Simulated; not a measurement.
# CRh2B2Pr, a composed functional: a self-consistent calculation at fixed positions

Program: an electronic-structure code (development build), plane waves with its own PAW datasets. The cell is a known structure type with other elements put in, at an estimated volume. It was generated, and needn't be a real material.

## Input

Lengths are in Å, energies in eV and positions fractional. Keys for the starting density, mixing and convergence are left out.

```yaml
crystal:
  lattice:
    - [0.0, 3.807791, 0.0]
    - [3.807791, 0.0, 0.0]
    - [1.903896, 1.903896, -5.041385]
  atoms:
    - { symbol: C, position: [0.0, 0.0, 0.0] }
    - { symbol: Rh, position: [0.75, 0.25, 0.5] }
    - { symbol: Rh, position: [0.25, 0.75, 0.5] }
    - { symbol: B, position: [0.14772, 0.14772, 0.70456] }
    - { symbol: B, position: [0.85228, 0.85228, 0.29544] }
    - { symbol: Pr, position: [0.5, 0.5, 0.0] }
kpoints:
  mp_grid: { grid: [5, 5, 4], shift: [0.0, 0.0, 0.0] }
magnetization:
  spin_polarized: false
scf:
  occupations: { method: tetrahedron }
  lower_state_search: "off"
hamiltonian:
  pseudopotentials: { kind: paw }
  xc: { exchange: { rpbe: 0.44, slater: 0.56 }, correlation: lda }
basis:
  ecutwfc: 420
```

## Result

- Free energy: -20145.2444 eV per cell, -3357.5407 eV per atom (its zero depends on the PAW datasets)
- Valence electrons: 57
- k-points at the start of the run: 33
- Spin: not polarised

Electrons near each atom are the smooth valence density's integral over a sphere (radii in Å: C 1.06, Rh 1.40, B 1.15, Pr 1.40). The spheres may overlap, only waves up to 11 Å⁻¹ are summed, and the values aren't ionic charges.

| Atom | Electrons |
|---|---|
| C 1 | 4.21 |
| Rh 2 | 16.75 |
| Rh 3 | 16.75 |
| B 4 | 3.53 |
| B 5 | 3.53 |
| Pr 6 | 10.47 |

Long-wave Fourier components of the smooth valence density, as its integral over the cell times exp(-iG·r), in electrons:

| h k l | d, Å | Re | Im |
|---|---|---|---|
| 0 0 1 | 5.041 | -17.2 | 0.00 |
| 0 1 0 | 3.562 | -2.04 | 0.00 |
| 0 1 1 | 3.562 | -2.04 | 0.00 |
| 1 0 0 | 3.562 | -2.04 | 0.00 |
| 1 0 1 | 3.562 | -2.04 | 0.00 |
| 1 1 1 | 2.692 | -10.2 | 0.00 |
| 1 -1 0 | 2.692 | -10.2 | 0.00 |
| 0 0 2 | 2.521 | 22.5 | 0.00 |
| 0 1 2 | 2.520 | -4.08 | 0.00 |
| 0 1 -1 | 2.520 | -4.08 | 0.00 |
| 1 0 2 | 2.520 | -4.08 | 0.00 |
| 1 0 -1 | 2.520 | -4.08 | 0.00 |
| 1 1 0 | 2.375 | 21.9 | 0.00 |
| 1 1 2 | 2.375 | 21.9 | 0.00 |

This state isn't known to be the ground state.
